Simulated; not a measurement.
# Se2CrCu, a composed functional: a self-consistent calculation at fixed positions

Program: an electronic-structure code (development build), plane waves with its own PAW datasets. The cell is strained, with displaced atoms. It was generated, and needn't be a real material.

## Input

Lengths are in Å, energies in eV and positions fractional. Keys for the starting density, mixing and convergence are left out.

```yaml
crystal:
  lattice:
    - [3.651873, 0.01766, -0.00682]
    - [-1.810643, 3.178393, 0.009601]
    - [-1.832859, 1.066177, 6.44438]
  atoms:
    - { symbol: Se, position: [0.976752, 0.977443, 0.997389] }
    - { symbol: Se, position: [0.133152, 0.911831, 0.396998] }
    - { symbol: Cr, position: [0.743763, 0.29007, 0.22395], spin: 3.0 }
    - { symbol: Cu, position: [0.243414, 0.743037, 0.798997], spin: 1.0 }
kpoints:
  mp_grid: { grid: [4, 4, 2], shift: [0, 0, 0] }
magnetization:
  spin_polarized: true
scf:
  occupations: { method: gaussian, width: 0.0109 }
hamiltonian:
  pseudopotentials: { kind: paw }
  xc:
    exchange: hjs_pbesol
    correlation: pbesol
    exx: { coeff: 0.282, omega: 0.292 }
basis:
  ecutwfc: 420
```

## Result

The hybrid ran on the mesh above. Its free energy and density were then corrected to a 6×6×3 mesh, by adding the change that a PBEsol run showed between the two meshes.

- Free energy: -20837.4027 eV per cell, -5209.3507 eV per atom (its zero depends on the PAW datasets)
- Valence electrons: 65
- k-points at the start of the run: 20
- Spin: collinear
- Total spin moment of the cell: about 3.1 μB

Electrons near each atom are the smooth valence density's integral over a sphere (radii in Å: Se 1.40, Cr 1.40, Cu 1.40). The spheres may overlap, only waves up to 11 Å⁻¹ are summed, and the values aren't ionic charges. The spin moments are the program's own, from other spheres that don't overlap.

| Atom | Electrons | Spin moment, μB |
|---|---|---|
| Se 1 | 15.35 | -0.15 |
| Se 2 | 15.35 | -0.18 |
| Cr 3 | 13.53 | 3.08 |
| Cu 4 | 18.48 | -0.04 |

Long-wave Fourier components of the smooth valence density, as its integral over the cell times exp(-iG·r), in electrons:

| h k l | d, Å | Re | Im |
|---|---|---|---|
| 0 0 1 | 6.439 | 10.3 | -3.97 |
| 0 0 2 | 3.219 | -7.10 | 16.9 |
| 0 1 0 | 3.143 | 17.6 | 13.0 |
| 1 0 0 | 3.139 | 18.8 | -11.9 |
| 1 -1 -1 | 3.117 | 12.9 | 14.5 |
| 0 1 1 | 3.030 | -16.7 | -3.77 |
| 1 0 -1 | 3.023 | -13.3 | 8.46 |
| 1 -1 0 | 2.995 | -10.8 | -13.3 |
| 1 0 1 | 2.655 | 21.8 | 1.55 |
| 0 1 -1 | 2.655 | 20.8 | 3.47 |
| 1 -1 -2 | 2.648 | 20.9 | 2.98 |
| 0 1 2 | 2.463 | -1.10 | 7.70 |
| 1 0 -2 | 2.458 | -6.06 | -4.21 |
| 1 -1 1 | 2.438 | -5.10 | 1.20 |

This state isn't known to be the ground state.
